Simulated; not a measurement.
# Cs2PdC2, a composed functional: a self-consistent calculation at fixed positions

Program: an electronic-structure code (development build), plane waves with its own PAW datasets. The cell is a slab in vacuum. It was generated, and needn't be a real material.

## Input

Lengths are in Å, energies in eV and positions fractional. Keys for the starting density, mixing and convergence are left out.

```yaml
crystal:
  lattice:
    - [7.539873, 0.0, 0.0]
    - [-1.947668, -5.169511, 0.0]
    - [0.0, 0.0, 19.2484087]
  atoms:
    - { symbol: Cs, position: [0.917021, 0.535347, 0.55207844] }
    - { symbol: Cs, position: [0.462843, 0.811913, 0.51455122] }
    - { symbol: Pd, position: [0.912912, 0.051082, 0.44159495] }
    - { symbol: C, position: [0.129377, 0.138745, 0.51330395] }
    - { symbol: C, position: [0.255796, 0.204501, 0.55840505] }
kpoints:
  mp_grid: { grid: [3, 4, 1], shift: [0.5, 0.0, 0.0] }
magnetization:
  spin_polarized: false
scf:
  occupations: { method: fermi_dirac }
  lower_state_search: "off"
hamiltonian:
  pseudopotentials: { kind: paw }
  xc: { exchange: r2scan, correlation: pbe }
efield:
  axis: 3
  dipole_correction: true
basis:
  ecutwfc: 500
```

## Result

- Free energy: -18856.5315 eV per cell, -3771.3063 eV per atom (its zero depends on the PAW datasets)
- Energy extrapolated to zero smearing: -18856.5315 eV per cell
- Valence electrons: 44
- k-points at the start of the run: 7
- Spin: not polarised

Electrons near each atom are the smooth valence density's integral over a sphere (radii in Å: Cs 1.40, Pd 1.40, C 1.06). The spheres may overlap, only waves up to 11 Å⁻¹ are summed, and the values aren't ionic charges.

| Atom | Electrons |
|---|---|
| Cs 1 | 6.70 |
| Cs 2 | 6.69 |
| Pd 3 | 17.27 |
| C 4 | 4.26 |
| C 5 | 4.15 |

Long-wave Fourier components of the smooth valence density, as its integral over the cell times exp(-iG·r), in electrons:

| h k l | d, Å | Re | Im |
|---|---|---|---|
| 0 0 1 | 19.248 | -41.2 | -1.04 |
| 0 0 2 | 9.624 | 33.6 | 2.01 |
| 1 0 0 | 7.056 | 16.0 | 3.75 |
| 1 0 1 | 6.625 | -10.8 | -6.97 |
| 1 0 -1 | 6.625 | -18.4 | 0.37 |
| 0 0 3 | 6.416 | -23.1 | -2.75 |
| 1 0 2 | 5.690 | 3.96 | 8.75 |
| 1 0 -2 | 5.690 | 17.6 | -4.65 |
| 0 1 0 | 5.170 | 14.4 | -4.38 |
| 1 -1 0 | 5.118 | 9.25 | 11.5 |
| 0 1 1 | 4.993 | -14.7 | -2.32 |
| 0 1 -1 | 4.993 | -12.4 | 10.1 |
| 1 -1 1 | 4.946 | -3.18 | -14.6 |
| 1 -1 -1 | 4.946 | -13.9 | -7.28 |

This state isn't known to be the ground state.
